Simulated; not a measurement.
# Zn2As2Ca, a composed functional: a self-consistent calculation at fixed positions

Program: an electronic-structure code (development build), plane waves with its own PAW datasets. The cell is a crystal's, with a point defect. It was generated, and needn't be a real material.

## Input

Lengths are in Å, energies in eV and positions fractional. Keys for the starting density, mixing and convergence are left out.

```yaml
crystal:
  lattice:
    - [4.141627, 0.020852, -0.004358]
    - [-2.052755, 3.544459, 0.01228]
    - [-0.00734, 0.019646, 6.959897]
  atoms:
    - { symbol: Zn, position: [0.300853, 0.625413, 0.266862] }
    - { symbol: As, position: [0.658067, 0.309706, 0.746245] }
    - { symbol: Ca, position: [0.955027, 0.922433, 0.984222] }
    - { symbol: Zn, position: [0.423392, 0.695471, 0.643524] }
    - { symbol: As, position: [0.720102, 0.310923, 0.369593] }
kpoints:
  mp_grid: { grid: [5, 5, 3], shift: [0.0, 0.0, 0.0] }
magnetization:
  spin_polarized: false
scf:
  occupations: { method: fermi_dirac }
  lower_state_search: "off"
hamiltonian:
  pseudopotentials: { kind: paw }
  xc: { exchange: r2scan, correlation: pbesol }
basis:
  ecutwfc: 500
```

## Result

- Free energy: -18228.0010 eV per cell, -3645.6002 eV per atom (its zero depends on the PAW datasets)
- Energy extrapolated to zero smearing: -18227.9829 eV per cell
- Valence electrons: 64
- k-points at the start of the run: 38
- Spin: not polarised

Electrons near each atom are the smooth valence density's integral over a sphere (radii in Å: Zn 1.40, As 1.40, Ca 1.40). The spheres may overlap, only waves up to 11 Å⁻¹ are summed, and the values aren't ionic charges.

| Atom | Electrons |
|---|---|
| Zn 1 | 11.55 |
| As 2 | 14.40 |
| Ca 3 | 8.48 |
| Zn 4 | 11.38 |
| As 5 | 14.21 |

Long-wave Fourier components of the smooth valence density, as its integral over the cell times exp(-iG·r), in electrons:

| h k l | d, Å | Re | Im |
|---|---|---|---|
| 0 0 1 | 6.960 | -9.09 | 2.21 |
| 1 0 0 | 3.594 | -13.2 | 9.15 |
| 1 -1 0 | 3.563 | -15.1 | 0.88 |
| 0 1 0 | 3.555 | -12.3 | -2.60 |
| 0 0 2 | 3.480 | -16.7 | 4.86 |
| 1 0 1 | 3.195 | 5.56 | -9.33 |
| 1 0 -1 | 3.192 | 18.7 | 4.84 |
| 1 -1 -1 | 3.178 | 7.33 | -7.16 |
| 0 1 1 | 3.173 | 12.4 | 7.22 |
| 1 -1 1 | 3.166 | 18.4 | 0.65 |
| 0 1 -1 | 3.158 | 8.08 | 0.49 |
| 1 0 2 | 2.501 | 2.77 | 6.65 |
| 1 0 -2 | 2.499 | 23.8 | -4.44 |
| 1 -1 -2 | 2.495 | 3.21 | 4.19 |

This state isn't known to be the ground state.
